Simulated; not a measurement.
# V2F6, r2SCAN: a self-consistent calculation at fixed positions

Program: an electronic-structure code (development build), plane waves with its own PAW datasets. The cell matches entry 1000468 of the Crystallography Open Database, at 0.988 times its volume per atom.

## Input

Lengths are in Å, energies in eV and positions fractional. Keys for the starting density, mixing and convergence are left out.

```yaml
crystal:
  lattice:
    - [2.57392068, 1.48605072, 4.46185764]
    - [-2.57392068, 1.48605072, 4.46185764]
    - [0.0, -2.97211139, 4.46185764]
  atoms:
    - { symbol: V, position: [0.0, 0.0, 0.0] }
    - { symbol: V, position: [0.5, 0.5, 0.5] }
    - { symbol: F, position: [0.6501, 0.8499, 0.25] }
    - { symbol: F, position: [0.25, 0.6501, 0.8499] }
    - { symbol: F, position: [0.8499, 0.25, 0.6501] }
    - { symbol: F, position: [0.3499, 0.1501, 0.75] }
    - { symbol: F, position: [0.75, 0.3499, 0.1501] }
    - { symbol: F, position: [0.1501, 0.75, 0.3499] }
kpoints:
  mp_grid: { grid: [4, 4, 4], shift: [0.5, 0.5, 0.5] }
magnetization:
  spin_polarized: true
scf:
  occupations: { method: cold, width: 0.0151 }
hamiltonian:
  pseudopotentials: { kind: paw }
  xc: r2scan
basis:
  ecutwfc: 500
```

## Result

- Free energy: -10701.4980 eV per cell, -1337.6872 eV per atom (its zero depends on the PAW datasets)
- Energy extrapolated to zero smearing: -10701.4980 eV per cell
- Valence electrons: 68
- k-points at the start of the run: 32 (the crystal's symmetry wasn't imposed)
- Spin: collinear
- Total spin moment of the cell: about 4.0 μB

Electrons near each atom are the smooth valence density's integral over a sphere (radii in Å: V 1.40, F 0.96). The spheres may overlap, only waves up to 11 Å⁻¹ are summed, and the values aren't ionic charges. The spin moments are the program's own, from other spheres that don't overlap.

| Atom | Electrons | Spin moment, μB |
|---|---|---|
| V 1 | 12.93 | 1.54 |
| V 2 | 12.93 | 1.54 |
| F 3 | 6.79 | 0.02 |
| F 4 | 6.79 | 0.01 |
| F 5 | 6.79 | 0.01 |
| F 6 | 6.79 | 0.02 |
| F 7 | 6.79 | 0.01 |
| F 8 | 6.79 | 0.01 |

Long-wave Fourier components of the smooth valence density, as its integral over the cell times exp(-iG·r), in electrons:

| h k l | d, Å | Re | Im |
|---|---|---|---|
| 0 1 0 | 4.230 | 0.03 | 0.00 |
| 1 0 0 | 4.230 | -0.03 | 0.00 |
| 0 1 1 | 3.710 | 25.8 | 0.00 |
| 1 0 1 | 3.710 | 25.8 | 0.00 |
| 1 1 0 | 3.710 | 25.9 | 0.00 |
| 1 1 2 | 2.676 | 8.72 | 0.00 |
| 1 2 1 | 2.676 | 8.75 | 0.00 |
| 2 1 1 | 2.676 | 8.75 | 0.00 |
| 0 1 -1 | 2.574 | 1.51 | 0.00 |
| 1 0 -1 | 2.574 | 1.51 | 0.00 |
| 1 -1 0 | 2.574 | 1.52 | 0.00 |
| 1 2 2 | 2.295 | -0.04 | 0.00 |
| 2 1 2 | 2.295 | 0.04 | 0.00 |
| 2 2 2 | 2.231 | -13.8 | 0.00 |

This state isn't known to be the ground state.
